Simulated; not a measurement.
# Ru2AlNb, a composed functional: a self-consistent calculation at fixed positions

Program: an electronic-structure code (development build), plane waves with its own PAW datasets. The cell is strained, with displaced atoms. It was generated, and needn't be a real material.

## Input

Lengths are in Å, energies in eV and positions fractional. Keys for the starting density, mixing and convergence are left out.

```yaml
crystal:
  lattice:
    - [-0.045948, 2.997089, 3.008605]
    - [2.987493, 0.008448, 2.954209]
    - [3.017697, 2.972898, -0.021757]
  atoms:
    - { symbol: Ru, position: [0.257046, 0.253418, 0.239996], spin: 2.0 }
    - { symbol: Ru, position: [0.750793, 0.7682, 0.719538], spin: 2.0 }
    - { symbol: Al, position: [0.023033, 0.987901, 0.99911], spin: 0.0 }
    - { symbol: Nb, position: [0.515864, 0.474819, 0.495358], spin: 1.0 }
kpoints:
  mp_grid: { grid: [3, 3, 3], shift: [0, 0, 0] }
magnetization:
  spin_polarized: true
scf:
  occupations: { method: fermi_dirac, width: 0.0512 }
hamiltonian:
  pseudopotentials: { kind: paw }
  xc:
    exchange: pbe
    correlation: pbe
    exx: { coeff: 0.27, omega: 0.193 }
basis:
  ecutwfc: 420
```

## Result

The hybrid ran on the mesh above. Its free energy and density were then corrected to a 5×5×5 mesh, by adding the change that a PBE run showed between the two meshes.

- Free energy: -16856.6207 eV per cell, -4214.1552 eV per atom (its zero depends on the PAW datasets)
- Valence electrons: 48
- k-points at the start of the run: 14
- Spin: collinear, with every site's spin moment under 0.01 μB

Electrons near each atom are the smooth valence density's integral over a sphere (radii in Å: Ru 1.40, Al 1.40, Nb 1.40). The spheres may overlap, only waves up to 11 Å⁻¹ are summed, and the values aren't ionic charges.

| Atom | Electrons |
|---|---|
| Ru 1 | 15.64 |
| Ru 2 | 15.67 |
| Al 3 | 2.79 |
| Nb 4 | 11.77 |

Long-wave Fourier components of the smooth valence density, as the integral over the cell of the density times exp(-iG·r), in electrons:

| h k l | d, Å | Re | Im |
|---|---|---|---|
| 1 0 0 | 3.511 | -7.36 | 0.66 |
| 0 0 1 | 3.473 | -8.31 | -0.40 |
| 1 1 1 | 3.441 | -6.02 | -0.72 |
| 0 1 0 | 3.427 | -5.74 | -1.23 |
| 0 1 1 | 3.025 | -12.3 | 0.18 |
| 1 1 0 | 2.991 | -12.0 | 2.17 |
| 1 0 1 | 2.981 | -11.9 | -2.56 |
| 1 0 -1 | 2.154 | 16.9 | -2.49 |
| 1 -1 0 | 2.128 | 16.5 | -0.47 |
| 2 1 1 | 2.123 | 16.6 | 0.09 |
| 1 1 2 | 2.118 | 16.3 | 2.49 |
| 1 2 1 | 2.101 | 16.2 | 0.54 |
| 0 1 -1 | 2.100 | 15.9 | -1.89 |
| 1 -1 -1 | 1.837 | -3.08 | 0.91 |

This state isn't known to be the ground state.
